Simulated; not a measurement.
# HfGe6Fe6, a composed functional: a self-consistent calculation at fixed positions

Program: an electronic-structure code (development build), plane waves with its own PAW datasets. The cell matches entry 1008888 of the Crystallography Open Database, at 1.033 times its volume per atom.

## Input

Lengths are in Å, energies in eV and positions fractional. Keys for the starting density, mixing and convergence are left out.

```yaml
crystal:
  lattice:
    - [2.535019, 4.390777, 0.0]
    - [-2.535019, 4.390777, 0.0]
    - [0.0, 0.0, 8.124593]
  atoms:
    - { symbol: Hf, position: [0.0, 0.0, 0.0] }
    - { symbol: Ge, position: [0.3333, 0.3334, 0.5] }
    - { symbol: Ge, position: [0.6666, 0.6667, 0.5] }
    - { symbol: Ge, position: [0.3333, 0.3334, 0.0] }
    - { symbol: Ge, position: [0.6666, 0.6667, 0.0] }
    - { symbol: Ge, position: [0.0, 0.0, 0.345] }
    - { symbol: Ge, position: [0.0, 0.0, 0.655] }
    - { symbol: Fe, position: [0.5, 0.5, 0.2489] }
    - { symbol: Fe, position: [0.5, 0.0, 0.2489] }
    - { symbol: Fe, position: [0.0, 0.5, 0.2489] }
    - { symbol: Fe, position: [0.0, 0.5, 0.7511] }
    - { symbol: Fe, position: [0.5, 0.0, 0.7511] }
    - { symbol: Fe, position: [0.5, 0.5, 0.7511] }
kpoints:
  mp_grid: { grid: [4, 4, 3], shift: [0.0, 0.0, 0.0] }
magnetization:
  spin_polarized: false
scf:
  occupations: { method: fermi_dirac, width: 0.0789 }
  lower_state_search: "off"
hamiltonian:
  pseudopotentials: { kind: paw }
  xc: { exchange: pbe, correlation: vwn5 }
basis:
  ecutwfc: 420
```

## Result

- Free energy: -68841.9742 eV per cell, -5295.5365 eV per atom (its zero depends on the PAW datasets)
- Energy extrapolated to zero smearing: -68841.7207 eV per cell
- Valence electrons: 206
- k-points at the start of the run: 14
- Spin: not polarised

Electrons near each atom are the smooth valence density's integral over a sphere (radii in Å: Hf 1.40, Ge 1.40, Fe 1.40). The spheres may overlap, only waves up to 11 Å⁻¹ are summed, and the values aren't ionic charges.

| Atom | Electrons |
|---|---|
| Hf 1 | 23.89 |
| Ge 2 | 13.24 |
| Ge 3 | 13.24 |
| Ge 4 | 13.37 |
| Ge 5 | 13.37 |
| Ge 6 | 13.14 |
| Ge 7 | 13.14 |
| Fe 8 | 16.08 |
| Fe 9 | 16.08 |
| Fe 10 | 16.08 |
| Fe 11 | 16.08 |
| Fe 12 | 16.08 |
| Fe 13 | 16.08 |

Long-wave Fourier components of the smooth valence density, as its integral over the cell times exp(-iG·r), in electrons:

| h k l | d, Å | Re | Im |
|---|---|---|---|
| 0 0 1 | 8.125 | 10.2 | 0.00 |
| 0 1 0 | 4.391 | -6.09 | 0.01 |
| 1 0 0 | 4.391 | -6.09 | -0.01 |
| 1 1 0 | 4.391 | -6.08 | 0.00 |
| 0 0 2 | 4.062 | -22.5 | 0.00 |
| 0 1 1 | 3.863 | 7.44 | 0.00 |
| 0 1 -1 | 3.863 | 7.44 | 0.00 |
| 1 0 1 | 3.863 | 7.44 | 0.00 |
| 1 0 -1 | 3.863 | 7.44 | 0.00 |
| 1 1 1 | 3.863 | 7.44 | 0.00 |
| 1 1 -1 | 3.863 | 7.44 | 0.00 |
| 0 1 2 | 2.982 | 13.8 | 0.01 |
| 0 1 -2 | 2.982 | 13.8 | 0.01 |
| 1 0 2 | 2.982 | 13.8 | -0.01 |

This state isn't known to be the ground state.
